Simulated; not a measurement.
# CdNGeBr2, RPBE: a self-consistent calculation at fixed positions

Program: an electronic-structure code (development build), plane waves with its own PAW datasets. The cell is a crystal's, with a point defect. It was generated, and needn't be a real material.

## Input

Lengths are in Å, energies in eV and positions fractional. Keys for the starting density, mixing and convergence are left out.

```yaml
crystal:
  lattice:
    - [4.220775, 4.292882, -0.046506]
    - [4.36872, -4.440827, 0.027085]
    - [0.009381, 0.035548, -4.144257]
  atoms:
    - { symbol: Cd, position: [0.99516, 0.998803, 0.019195] }
    - { symbol: "N", position: [0.258209, 0.73432, 0.97649] }
    - { symbol: Ge, position: [0.745349, 0.255143, 0.998625] }
    - { symbol: Br, position: [0.245113, 0.226363, 0.488585] }
    - { symbol: Br, position: [0.771325, 0.769994, 0.533719] }
kpoints:
  mp_grid: { grid: [3, 3, 4], shift: [0.5, 0.5, 0.5] }
magnetization:
  spin_polarized: false
scf:
  occupations: { method: gaussian, width: 0.1411 }
  lower_state_search: "off"
hamiltonian:
  pseudopotentials: { kind: paw }
  xc: rpbe
basis:
  ecutwfc: 420
```

## Result

- Free energy: -18520.6607 eV per cell, -3704.1321 eV per atom (its zero depends on the PAW datasets)
- Energy extrapolated to zero smearing: -18520.5947 eV per cell
- Valence electrons: 53
- k-points at the start of the run: 18
- Spin: not polarised

Electrons near each atom are the smooth valence density's integral over a sphere (radii in Å: Cd 1.40, N 1.02, Ge 1.40, Br 1.40). The spheres may overlap, only waves up to 11 Å⁻¹ are summed, and the values aren't ionic charges.

| Atom | Electrons |
|---|---|
| Cd 1 | 18.90 |
| N 2 | 4.18 |
| Ge 3 | 12.54 |
| Br 4 | 5.95 |
| Br 5 | 5.96 |

Long-wave Fourier components of the smooth valence density, as its integral over the cell times exp(-iG·r), in electrons:

| h k l | d, Å | Re | Im |
|---|---|---|---|
| 0 1 0 | 6.229 | 18.5 | -7.61 |
| 1 0 0 | 6.019 | 18.0 | 8.15 |
| 1 -1 0 | 4.364 | 10.2 | -0.12 |
| 1 1 0 | 4.293 | 22.6 | 1.14 |
| 0 0 1 | 4.144 | 22.1 | -0.59 |
| 0 1 -1 | 3.464 | 14.3 | -4.76 |
| 1 0 1 | 3.438 | 12.9 | 5.52 |
| 0 1 1 | 3.436 | 11.3 | -8.30 |
| 1 0 -1 | 3.389 | 13.8 | 8.88 |
| 0 2 0 | 3.114 | -4.95 | -0.06 |
| 1 -1 1 | 3.031 | -4.95 | -1.11 |
| 2 0 0 | 3.010 | -4.86 | 1.29 |
| 1 1 1 | 2.989 | 31.4 | -1.00 |
| 1 -1 -1 | 2.980 | -4.75 | 2.42 |

This state isn't known to be the ground state.
